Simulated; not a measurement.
# TlTb, r2SCAN: a self-consistent calculation at fixed positions

Program: an electronic-structure code (development build), plane waves with its own PAW datasets. The cell is a known structure type with other elements put in, at an estimated volume. It was generated, and needn't be a real material.

## Input

Lengths are in Å, energies in eV and positions fractional. Keys for the starting density, mixing and convergence are left out.

```yaml
crystal:
  lattice:
    - [3.90158252, 0.0, 0.0]
    - [0.0, 3.90158252, 0.0]
    - [0.0, 0.0, 3.90158252]
  atoms:
    - { symbol: Tl, position: [0.0, 0.0, 0.0] }
    - { symbol: Tb, position: [0.5, 0.5, 0.5] }
kpoints:
  mp_grid: { grid: [5, 5, 5], shift: [0.0, 0.0, 0.0] }
magnetization:
  spin_polarized: false
scf:
  occupations: { method: fermi_dirac }
  lower_state_search: standard
hamiltonian:
  pseudopotentials: { kind: paw }
  xc: r2scan
basis:
  ecutwfc: 500
```

## Result

- Free energy: -21410.9357 eV per cell, -10705.4679 eV per atom (its zero depends on the PAW datasets)
- Energy extrapolated to zero smearing: -21410.8490 eV per cell
- Valence electrons: 32
- k-points at the start of the run: 63 (the crystal's symmetry wasn't imposed)
- Spin: not polarised

Electrons near each atom are the smooth valence density's integral over a sphere (radii in Å: Tl 1.40, Tb 1.40). The spheres may overlap, only waves up to 11 Å⁻¹ are summed, and the values aren't ionic charges.

| Atom | Electrons |
|---|---|
| Tl 1 | 11.39 |
| Tb 2 | 16.73 |

Long-wave Fourier components of the smooth valence density, as its integral over the cell times exp(-iG·r), in electrons:

| h k l | d, Å | Re | Im |
|---|---|---|---|
| 0 0 1 | 3.902 | -4.87 | 0.00 |
| 0 1 0 | 3.902 | -4.87 | 0.00 |
| 1 0 0 | 3.902 | -4.87 | 0.00 |
| 0 1 1 | 2.759 | 17.1 | 0.00 |
| 0 1 -1 | 2.759 | 17.1 | 0.00 |
| 1 0 1 | 2.759 | 17.1 | 0.00 |
| 1 0 -1 | 2.759 | 17.1 | 0.00 |
| 1 1 0 | 2.759 | 17.1 | 0.00 |
| 1 -1 0 | 2.759 | 17.1 | 0.00 |
| 1 1 1 | 2.253 | -4.42 | 0.00 |
| 1 1 -1 | 2.253 | -4.42 | 0.00 |
| 1 -1 1 | 2.253 | -4.42 | 0.00 |
| 1 -1 -1 | 2.253 | -4.42 | 0.00 |
| 0 0 2 | 1.951 | 11.1 | 0.00 |

This state isn't known to be the ground state.
